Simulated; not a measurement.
# CrS2Li, a composed functional: a self-consistent calculation at fixed positions

Program: an electronic-structure code (development build), plane waves with its own PAW datasets. The cell matches entry 4344371 of the Crystallography Open Database, at 0.976 times its volume per atom.

## Input

Lengths are in Å, energies in eV and positions fractional. Keys for the starting density, mixing and convergence are left out.

```yaml
crystal:
  lattice:
    - [1.713866, 2.968499, 0.0]
    - [-1.713866, 2.968499, 0.0]
    - [0.0, 0.0, 5.97076]
  atoms:
    - { symbol: Cr, position: [0.0, 0.0, 0.0], spin: 3.0 }
    - { symbol: S, position: [0.3333, 0.3334, 0.2247] }
    - { symbol: S, position: [0.6667, 0.6666, 0.7753] }
    - { symbol: Li, position: [0.0, 0.0, 0.5] }
kpoints:
  mp_grid: { grid: [6, 6, 3], shift: [0, 0, 0] }
magnetization:
  spin_polarized: true
scf:
  occupations: { method: fermi_dirac }
hamiltonian:
  pseudopotentials: { kind: paw }
  xc: { exchange: pbe, correlation: pbe, exx: { coeff: 0.202 } }
basis:
  ecutwfc: 420
```

## Result

- Free energy: -5391.8325 eV per cell, -1347.9581 eV per atom (its zero depends on the PAW datasets)
- Energy extrapolated to zero smearing: -5391.8325 eV per cell
- Valence electrons: 29
- k-points at the start of the run: 34
- Spin: collinear
- Total spin moment of the cell: about 3.0 μB

Electrons near each atom are the smooth valence density's integral over a sphere (radii in Å: Cr 1.40, S 1.32, Li 1.40). The spheres may overlap, only waves up to 11 Å⁻¹ are summed, and the values aren't ionic charges. The spin moments are the program's own, from other spheres that don't overlap.

| Atom | Electrons | Spin moment, μB |
|---|---|---|
| Cr 1 | 13.48 | 2.77 |
| S 2 | 5.52 | -0.05 |
| S 3 | 5.52 | -0.05 |
| Li 4 | 2.80 | 0.00 |

Long-wave Fourier components of the smooth valence density, as its integral over the cell times exp(-iG·r), in electrons:

| h k l | d, Å | Re | Im |
|---|---|---|---|
| 0 0 1 | 5.971 | 11.4 | 0.00 |
| 0 0 2 | 2.985 | 6.10 | 0.00 |
| 0 1 0 | 2.969 | 8.48 | 0.00 |
| 1 1 0 | 2.969 | 8.48 | 0.00 |
| 1 0 0 | 2.969 | 8.48 | 0.00 |
| 0 1 1 | 2.658 | 2.91 | 0.00 |
| 0 1 -1 | 2.658 | 10.1 | 0.00 |
| 1 1 1 | 2.658 | 10.1 | 0.00 |
| 1 1 -1 | 2.658 | 2.91 | 0.00 |
| 1 0 1 | 2.658 | 2.91 | 0.00 |
| 1 0 -1 | 2.658 | 10.1 | 0.00 |
| 0 1 2 | 2.105 | 8.86 | 0.00 |
| 0 1 -2 | 2.105 | 9.98 | 0.00 |
| 1 0 2 | 2.105 | 8.86 | 0.00 |

This state isn't known to be the ground state.
